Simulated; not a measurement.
# Co4C2, PBE +U: a self-consistent calculation at fixed positions

Program: an electronic-structure code (development build), plane waves with its own PAW datasets. The cell matches entry 1528415 of the Crystallography Open Database, at 1.005 times its volume per atom.

## Input

Lengths are in Å, energies in eV and positions fractional. Keys for the starting density, mixing and convergence are left out.

```yaml
crystal:
  lattice:
    - [2.9015993, 0.0, 0.0]
    - [0.0, 4.45371303, 0.0]
    - [0.0, 0.0, 4.37779007]
  atoms:
    - { symbol: Co, position: [0.0, 0.347, 0.258], spin: 3, spin_axis: [1.0, 0.0, 0.0] }
    - { symbol: Co, position: [0.5, 0.153, 0.758], spin: 3, spin_axis: [1.0, 0.0, 0.0] }
    - { symbol: Co, position: [0.0, 0.653, 0.742], spin: 3, spin_axis: [1.0, 0.0, 0.0] }
    - { symbol: Co, position: [0.5, 0.847, 0.242], spin: 3, spin_axis: [1.0, 0.0, 0.0] }
    - { symbol: C, position: [0.0, 0.0, 0.0] }
    - { symbol: C, position: [0.5, 0.5, 0.5] }
kpoints:
  mp_grid: { grid: [6, 4, 4], shift: [0.0, 0.0, 0.0] }
magnetization:
  noncollinear: true
  spin_orbit: false
scf:
  occupations: { method: gaussian, width: 0.0708 }
hamiltonian:
  pseudopotentials: { kind: paw }
  xc: pbe
  hubbard:
    projectors: all-electron-ortho-atomic
    sites: [{ species: Co, l: d, u_eff: 6.89 }]
basis:
  ecutwfc: 420
```

## Result

- Free energy: -20988.2129 eV per cell, -3498.0355 eV per atom (its zero depends on the PAW datasets)
- Energy extrapolated to zero smearing: -20988.2109 eV per cell
- Valence electrons: 76
- k-points at the start of the run: 96 (the crystal's symmetry wasn't imposed)
- Spin: spinor wavefunctions
- Total spin moment of the cell: about (0.0, 0.0, 0.0) μB

Electrons near each atom are the smooth valence density's integral over a sphere (radii in Å: Co 1.39, C 1.06). The spheres may overlap, only waves up to 11 Å⁻¹ are summed, and the values aren't ionic charges. The spin moments are the program's own, under a smooth weight round each atom that overlaps its neighbours', so an atom can show some of a neighbour's spin and they needn't add up to the total.

| Atom | Electrons | Spin moment (x, y, z), μB |
|---|---|---|
| Co 1 | 17.41 | 1.70, 0.00, 0.00 |
| Co 2 | 17.41 | 1.70, 0.00, 0.00 |
| Co 3 | 17.41 | -1.70, 0.00, 0.00 |
| Co 4 | 17.41 | -1.70, 0.00, 0.00 |
| C 5 | 4.22 | 0.00, 0.00, 0.00 |
| C 6 | 4.22 | 0.00, 0.00, 0.00 |

Eigenvalues of the Hubbard occupation matrices (spin and orbital together):

- Co 1 3d: 0.07 0.23 0.76 0.88 0.91 0.92 0.96 0.97 0.98 0.98
- Co 2 3d: 0.07 0.23 0.76 0.88 0.91 0.92 0.96 0.97 0.98 0.98
- Co 3 3d: 0.07 0.23 0.76 0.88 0.91 0.92 0.96 0.97 0.98 0.98
- Co 4 3d: 0.07 0.23 0.76 0.88 0.91 0.92 0.96 0.97 0.98 0.98

Long-wave Fourier components of the smooth valence density, as its integral over the cell times exp(-iG·r), in electrons:

| h k l | d, Å | Re | Im |
|---|---|---|---|
| 0 1 1 | 3.122 | 6.33 | 0.00 |
| 0 1 -1 | 3.122 | 6.33 | 0.00 |
| 1 1 0 | 2.431 | -21.7 | 0.00 |
| 1 -1 0 | 2.431 | -21.7 | 0.00 |
| 1 0 1 | 2.419 | 1.37 | 0.00 |
| 1 0 -1 | 2.419 | 1.37 | 0.00 |
| 0 2 0 | 2.227 | -11.3 | 0.00 |
| 0 0 2 | 2.189 | -38.3 | 0.00 |
| 1 1 1 | 2.125 | -33.1 | 0.00 |
| 1 1 -1 | 2.125 | 33.1 | 0.00 |
| 1 -1 1 | 2.125 | 33.1 | 0.00 |
| 1 -1 -1 | 2.125 | -33.1 | 0.00 |
| 0 2 1 | 1.985 | 35.6 | 0.00 |
| 0 2 -1 | 1.985 | -35.6 | 0.00 |

This state isn't known to be the ground state.
